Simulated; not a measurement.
# CoS4Mo2, r2SCAN: a self-consistent calculation at fixed positions

Program: an electronic-structure code (development build), plane waves with its own PAW datasets. The cell is strained, with displaced atoms. It was generated, and needn't be a real material.

## Input

Lengths are in Å, energies in eV and positions fractional. Keys for the starting density, mixing and convergence are left out.

```yaml
crystal:
  lattice:
    - [-0.010404, 3.259657, 0.010482]
    - [3.819401, -1.625047, 5.229884]
    - [2.751942, -0.025563, -5.09835]
  atoms:
    - { symbol: Co, position: [0.999841, 0.028951, 0.993297] }
    - { symbol: S, position: [0.334302, 0.748609, 0.020915] }
    - { symbol: S, position: [0.630553, 0.292602, 0.940786] }
    - { symbol: S, position: [0.0752, 0.185855, 0.443671] }
    - { symbol: S, position: [0.931716, 0.828941, 0.60467] }
    - { symbol: Mo, position: [0.301515, 0.489609, 0.308754] }
    - { symbol: Mo, position: [0.725315, 0.47251, 0.67957] }
kpoints:
  mp_grid: { grid: [6, 3, 4], shift: [0.0, 0.0, 0.0] }
magnetization:
  spin_polarized: false
scf:
  occupations: { method: tetrahedron }
  lower_state_search: "off"
hamiltonian:
  pseudopotentials: { kind: paw }
  xc: r2scan
basis:
  ecutwfc: 500
```

## Result

- Free energy: -18692.8593 eV per cell, -2670.4085 eV per atom (its zero depends on the PAW datasets)
- Valence electrons: 69
- k-points at the start of the run: 38
- Spin: not polarised

Electrons near each atom are the smooth valence density's integral over a sphere (radii in Å: Co 1.39, S 1.32, Mo 1.40). The spheres may overlap, only waves up to 11 Å⁻¹ are summed, and the values aren't ionic charges.

| Atom | Electrons |
|---|---|
| Co 1 | 16.98 |
| S 2 | 5.38 |
| S 3 | 5.63 |
| S 4 | 5.58 |
| S 5 | 5.54 |
| Mo 6 | 12.66 |
| Mo 7 | 12.96 |

Long-wave Fourier components of the smooth valence density, as its integral over the cell times exp(-iG·r), in electrons:

| h k l | d, Å | Re | Im |
|---|---|---|---|
| 0 1 0 | 5.843 | -5.08 | -5.56 |
| 0 0 1 | 5.226 | 7.13 | 2.57 |
| 0 1 -1 | 5.154 | 19.7 | -1.80 |
| 0 1 1 | 3.259 | 16.2 | 0.28 |
| 0 2 -1 | 3.207 | 7.83 | -4.06 |
| 1 -1 0 | 3.142 | 16.1 | 0.83 |
| 1 0 0 | 3.138 | 10.7 | -0.11 |
| 0 2 0 | 2.921 | 18.3 | 0.73 |
| 0 1 -2 | 2.896 | 17.3 | -2.44 |
| 1 0 -1 | 2.851 | 22.0 | -2.60 |
| 1 -1 1 | 2.830 | 19.6 | 0.11 |
| 0 0 2 | 2.613 | 8.11 | 0.56 |
| 0 2 -2 | 2.577 | -5.16 | -6.19 |
| 1 -1 -1 | 2.574 | -7.68 | 3.58 |

This state isn't known to be the ground state.
